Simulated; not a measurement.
# Mn2P2Se2, PBE0: a self-consistent calculation at fixed positions

Program: an electronic-structure code (development build), plane waves with its own PAW datasets. The cell is a known structure type with other elements put in, at an estimated volume. It was generated, and needn't be a real material.

## Input

Lengths are in Å, energies in eV and positions fractional. Keys for the starting density, mixing and convergence are left out.

```yaml
crystal:
  lattice:
    - [0.0, 0.0, 4.71242099]
    - [3.38402811, 0.0, 0.0]
    - [1.69201455, 6.02615108, -2.3562105]
  atoms:
    - { symbol: Mn, position: [0.6188, 0.8812, 0.2376], spin: 4.5 }
    - { symbol: Mn, position: [0.3812, 0.1188, 0.7624], spin: 4.5 }
    - { symbol: P, position: [0.221, 0.5, 0.0] }
    - { symbol: P, position: [0.779, 0.5, 0.0] }
    - { symbol: Se, position: [0.211, 0.789, 0.422] }
    - { symbol: Se, position: [0.789, 0.211, 0.578] }
kpoints:
  mp_grid: { grid: [3, 3, 2], shift: [0, 0, 0] }
magnetization:
  spin_polarized: true
scf:
  occupations: { method: fermi_dirac }
hamiltonian:
  pseudopotentials: { kind: paw }
  xc: pbe0
basis:
  ecutwfc: 420
```

## Result

The hybrid ran on the mesh above. Its free energy and density were then corrected to a 4×6×3 mesh, by adding the change that a PBE run showed between the two meshes.

- Free energy: -20250.6965 eV per cell, -3375.1161 eV per atom (its zero depends on the PAW datasets)
- Valence electrons: 72
- k-points at the start of the run: 10
- Spin: collinear
- Total spin moment of the cell: about 6.4 μB

Electrons near each atom are the smooth valence density's integral over a sphere (radii in Å: Mn 1.40, P 1.39, Se 1.40). The spheres may overlap, only waves up to 11 Å⁻¹ are summed, and the values aren't ionic charges. The spin moments are the program's own, from other spheres that don't overlap.

| Atom | Electrons | Spin moment, μB |
|---|---|---|
| Mn 1 | 14.37 | 3.90 |
| Mn 2 | 14.37 | 3.90 |
| P 3 | 4.83 | -0.14 |
| P 4 | 4.83 | -0.14 |
| Se 5 | 15.05 | -0.38 |
| Se 6 | 15.05 | -0.38 |

Long-wave Fourier components of the smooth valence density, as its integral over the cell times exp(-iG·r), in electrons:

| h k l | d, Å | Re | Im |
|---|---|---|---|
| 0 0 1 | 6.026 | -15.4 | 0.00 |
| 1 0 0 | 4.389 | -10.7 | 0.00 |
| 1 0 -1 | 4.389 | -10.7 | 0.00 |
| 0 1 1 | 3.258 | 17.3 | 0.00 |
| 0 1 0 | 3.258 | 17.3 | 0.00 |
| 1 0 1 | 3.057 | -1.18 | 0.00 |
| 1 0 -2 | 3.057 | -1.17 | 0.00 |
| 0 0 2 | 3.013 | -4.85 | 0.00 |
| 1 1 0 | 2.749 | 0.42 | 0.00 |
| 1 -1 -1 | 2.749 | 0.42 | 0.00 |
| 0 1 2 | 2.588 | -27.1 | 0.00 |
| 0 1 -1 | 2.588 | -27.1 | 0.00 |
| 1 1 1 | 2.501 | -18.6 | 0.00 |
| 1 -1 0 | 2.501 | -18.6 | 0.00 |

This state isn't known to be the ground state.
